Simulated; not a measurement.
# Lu2N4Cl4, r2SCAN: a self-consistent calculation at fixed positions

Program: an electronic-structure code (development build), plane waves with its own PAW datasets. The cell is a slab in vacuum. It was generated, and needn't be a real material.

## Input

Lengths are in Å, energies in eV and positions fractional. Keys for the starting density, mixing and convergence are left out.

```yaml
crystal:
  lattice:
    - [5.998188, 0.0, 0.0]
    - [0.127151, 3.92953, 0.0]
    - [0.0, 0.0, 25.64689604]
  atoms:
    - { symbol: Lu, position: [0.023894, 0.02034, 0.38736933] }
    - { symbol: Lu, position: [0.961372, 0.91743, 0.60910163] }
    - { symbol: "N", position: [0.254469, 0.982123, 0.33142412] }
    - { symbol: "N", position: [0.232877, 0.964823, 0.55624751] }
    - { symbol: "N", position: [0.744698, 0.989676, 0.44630099] }
    - { symbol: "N", position: [0.696085, 0.985549, 0.66857588] }
    - { symbol: Cl, position: [0.227903, 0.474046, 0.43533496] }
    - { symbol: Cl, position: [0.177911, 0.480601, 0.66840324] }
    - { symbol: Cl, position: [0.802717, 0.501042, 0.33974599] }
    - { symbol: Cl, position: [0.719327, 0.469417, 0.56017564] }
kpoints:
  mp_grid: { grid: [3, 5, 1], shift: [0.0, 0.5, 0.0] }
magnetization:
  spin_polarized: true
scf:
  occupations: { method: fermi_dirac }
hamiltonian:
  pseudopotentials: { kind: paw }
  xc: r2scan
efield:
  axis: 3
  dipole_correction: true
  amplitude: 0.096
basis:
  ecutwfc: 500
```

## Result

- Free energy: -35358.0679 eV per cell, -3535.8068 eV per atom (its zero depends on the PAW datasets)
- Energy extrapolated to zero smearing: -35358.0669 eV per cell
- Valence electrons: 98
- k-points at the start of the run: 8
- Spin: collinear
- Total spin moment of the cell: about 0.0 μB

Electrons near each atom are the smooth valence density's integral over a sphere (radii in Å: Lu 1.40, N 1.02, Cl 1.28). The spheres may overlap, only waves up to 11 Å⁻¹ are summed, and the values aren't ionic charges. The spin moments are the program's own, from other spheres that don't overlap.

| Atom | Electrons | Spin moment, μB |
|---|---|---|
| Lu 1 | 23.16 | -0.07 |
| Lu 2 | 22.94 | 0.04 |
| N 3 | 4.38 | -1.64 |
| N 4 | 4.31 | 1.78 |
| N 5 | 4.22 | -2.04 |
| N 6 | 4.24 | 1.99 |
| Cl 7 | 6.25 | -0.07 |
| Cl 8 | 6.19 | 0.09 |
| Cl 9 | 6.23 | -0.09 |
| Cl 10 | 6.20 | 0.06 |

Long-wave Fourier components of the smooth valence density, as its integral over the cell times exp(-iG·r), in electrons:

| h k l | d, Å | Re | Im |
|---|---|---|---|
| 0 0 1 | 25.647 | -72.2 | -0.37 |
| 0 0 2 | 12.823 | 14.1 | 0.69 |
| 0 0 3 | 8.549 | 35.7 | -0.30 |
| 0 0 4 | 6.412 | -50.8 | -1.28 |
| 1 0 0 | 5.995 | 46.0 | 1.91 |
| 1 0 1 | 5.838 | -39.5 | -3.56 |
| 1 0 -1 | 5.838 | -29.2 | -0.16 |
| 1 0 2 | 5.431 | 14.8 | 3.53 |
| 1 0 -2 | 5.431 | -2.47 | -0.87 |
| 0 0 5 | 5.129 | 36.0 | 3.13 |
| 1 0 3 | 4.908 | 14.1 | -1.06 |
| 1 0 -3 | 4.908 | 32.0 | 1.17 |
| 1 0 4 | 4.379 | -33.2 | -2.35 |
| 1 0 -4 | 4.379 | -44.4 | -0.85 |

This state isn't known to be the ground state.
